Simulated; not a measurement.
# Zn2Cl4, PBE: a self-consistent calculation at fixed positions

Program: an electronic-structure code (development build), plane waves with its own PAW datasets. The cell is strained, with displaced atoms. It was generated, and needn't be a real material.

## Input

Lengths are in Å, energies in eV and positions fractional. Keys for the starting density, mixing and convergence are left out.

```yaml
crystal:
  lattice:
    - [3.686773, -0.011012, 0.070895]
    - [-0.011012, 3.819903, -0.063955]
    - [0.204446, -0.184434, 10.413848]
  atoms:
    - { symbol: Zn, position: [0.997275, 0.97194, 0.992882] }
    - { symbol: Zn, position: [0.551724, 0.476709, 0.483061] }
    - { symbol: Cl, position: [0.998409, 0.509416, 0.132838] }
    - { symbol: Cl, position: [0.035162, 0.572137, 0.602085] }
    - { symbol: Cl, position: [0.517681, 0.995798, 0.398022] }
    - { symbol: Cl, position: [0.511351, 0.974361, 0.890789] }
kpoints:
  mp_grid: { grid: [5, 5, 2], shift: [0.5, 0.0, 0.5] }
magnetization:
  spin_polarized: false
scf:
  occupations: { method: fermi_dirac, width: 0.0155 }
  lower_state_search: "off"
hamiltonian:
  pseudopotentials: { kind: paw }
  xc: pbe
basis:
  ecutwfc: 420
```

## Result

- Free energy: -10961.8699 eV per cell, -1826.9783 eV per atom (its zero depends on the PAW datasets)
- Energy extrapolated to zero smearing: -10961.8699 eV per cell
- Valence electrons: 52
- k-points at the start of the run: 25
- Spin: not polarised

Electrons near each atom are the smooth valence density's integral over a sphere (radii in Å: Zn 1.40, Cl 1.28). The spheres may overlap, only waves up to 11 Å⁻¹ are summed, and the values aren't ionic charges.

| Atom | Electrons |
|---|---|
| Zn 1 | 11.59 |
| Zn 2 | 11.89 |
| Cl 3 | 6.22 |
| Cl 4 | 6.31 |
| Cl 5 | 6.45 |
| Cl 6 | 6.38 |

Long-wave Fourier components of the smooth valence density, as its integral over the cell times exp(-iG·r), in electrons:

| h k l | d, Å | Re | Im |
|---|---|---|---|
| 0 0 1 | 10.403 | -1.01 | -1.44 |
| 0 0 2 | 5.202 | 24.0 | 2.87 |
| 0 1 0 | 3.818 | 0.34 | 3.38 |
| 1 0 0 | 3.685 | 0.41 | 2.97 |
| 0 1 -1 | 3.625 | 19.4 | -0.30 |
| 0 1 1 | 3.545 | 16.2 | 4.33 |
| 1 0 1 | 3.516 | 18.0 | -1.56 |
| 0 0 3 | 3.468 | -2.07 | -0.43 |
| 1 0 -1 | 3.432 | 15.9 | -2.56 |
| 0 1 -2 | 3.130 | 0.08 | -12.2 |
| 1 0 2 | 3.063 | -2.44 | -12.2 |
| 0 1 2 | 3.029 | 2.44 | 13.4 |
| 1 0 -2 | 2.953 | 1.44 | 16.9 |
| 1 -1 0 | 2.658 | 3.35 | -4.61 |

This state isn't known to be the ground state.
